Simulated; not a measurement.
# Fe4C4O12, PBE +U: a self-consistent calculation at fixed positions

Program: an electronic-structure code (development build), plane waves with its own PAW datasets. The cell matches entry 9015167 of the Crystallography Open Database, at 0.990 times its volume per atom.

## Input

Lengths are in Å, energies in eV and positions fractional. Keys for the starting density, mixing and convergence are left out.

```yaml
crystal:
  lattice:
    - [2.25159325, -1.29996501, 8.94857596]
    - [-2.25159325, 1.29995505, 4.47428798]
    - [2.25159325, 3.8998751, 0.0]
  atoms:
    - { symbol: Fe, position: [0.0, 0.0, 0.0] }
    - { symbol: Fe, position: [0.5, 0.0, 0.5] }
    - { symbol: Fe, position: [0.0, 0.5, 0.5] }
    - { symbol: Fe, position: [0.5, 0.5, 0.0] }
    - { symbol: C, position: [0.25, 0.25, 0.0] }
    - { symbol: C, position: [0.75, 0.25, 0.5] }
    - { symbol: C, position: [0.25, 0.75, 0.5] }
    - { symbol: C, position: [0.75, 0.75, 0.0] }
    - { symbol: O, position: [0.38895, 0.9721, 0.13895] }
    - { symbol: O, position: [0.88895, 0.9721, 0.63895] }
    - { symbol: O, position: [0.11105, 0.5279, 0.13895] }
    - { symbol: O, position: [0.61105, 0.5279, 0.63895] }
    - { symbol: O, position: [0.25, 0.25, 0.7221] }
    - { symbol: O, position: [0.75, 0.25, 0.2221] }
    - { symbol: O, position: [0.11105, 0.0279, 0.36105] }
    - { symbol: O, position: [0.61105, 0.0279, 0.86105] }
    - { symbol: O, position: [0.38895, 0.4721, 0.36105] }
    - { symbol: O, position: [0.88895, 0.4721, 0.86105] }
    - { symbol: O, position: [0.25, 0.75, 0.7779] }
    - { symbol: O, position: [0.75, 0.75, 0.2779] }
kpoints:
  mp_grid: { grid: [3, 5, 4], shift: [0.0, 0.0, 0.0] }
magnetization:
  spin_polarized: true
scf:
  occupations: { method: cold, width: 0.1361 }
hamiltonian:
  pseudopotentials: { kind: paw }
  xc: pbe
  hubbard:
    projectors: all-electron-ortho-atomic
    sites: [{ species: Fe, l: d, u_eff: 3.26 }]
basis:
  ecutwfc: 420
```

## Result

- Free energy: -25721.1076 eV per cell, -1286.0554 eV per atom (its zero depends on the PAW datasets)
- Energy extrapolated to zero smearing: -25721.1076 eV per cell
- Valence electrons: 152
- k-points at the start of the run: 31 (the crystal's symmetry wasn't imposed)
- Spin: collinear
- Total spin moment of the cell: about 0.0 μB

Electrons near each atom are the smooth valence density's integral over a sphere (radii in Å: Fe 1.40, C 1.06, O 0.95). The spheres may overlap, only waves up to 11 Å⁻¹ are summed, and the values aren't ionic charges. The spin moments are the program's own, from other spheres that don't overlap.

| Atom | Electrons | Spin moment, μB |
|---|---|---|
| Fe 1 | 16.20 | -3.29 |
| Fe 2 | 16.20 | -3.29 |
| Fe 3 | 16.20 | 3.29 |
| Fe 4 | 16.20 | 3.29 |
| C 5 | 6.44 | 0.00 |
| C 6 | 6.44 | 0.00 |
| C 7 | 6.44 | 0.00 |
| C 8 | 6.44 | 0.00 |
| O 9 | 6.13 | 0.00 |
| O 10 | 6.13 | 0.00 |
| O 11 | 6.13 | 0.00 |
| O 12 | 6.13 | 0.00 |
| O 13 | 6.13 | 0.00 |
| O 14 | 6.13 | 0.00 |
| O 15 | 6.13 | 0.00 |
| O 16 | 6.13 | 0.00 |
| O 17 | 6.13 | 0.00 |
| O 18 | 6.13 | 0.00 |
| O 19 | 6.13 | 0.00 |
| O 20 | 6.13 | 0.00 |

Long-wave Fourier components of the smooth valence density, as its integral over the cell times exp(-iG·r), in electrons:

| h k l | d, Å | Re | Im |
|---|---|---|---|
| 1 0 -1 | 3.745 | 0.06 | 0.00 |
| 1 0 1 | 3.745 | -0.06 | 0.00 |
| 2 0 0 | 3.372 | 26.5 | 0.00 |
| 1 1 -1 | 3.372 | 26.7 | 0.00 |
| 1 1 1 | 3.372 | 26.7 | 0.00 |
| 3 1 -1 | 2.544 | 58.1 | 0.00 |
| 2 2 0 | 2.544 | 58.2 | 0.00 |
| 3 1 1 | 2.544 | 58.1 | 0.00 |
| 1 -1 -1 | 2.252 | 24.6 | 0.00 |
| 0 0 2 | 2.252 | 24.8 | 0.00 |
| 1 -1 1 | 2.252 | 24.6 | 0.00 |
| 4 2 0 | 2.237 | -10.1 | 0.00 |
| 3 2 -1 | 2.211 | 0.39 | 0.00 |
| 3 2 1 | 2.211 | -0.39 | 0.00 |

This state isn't known to be the ground state.
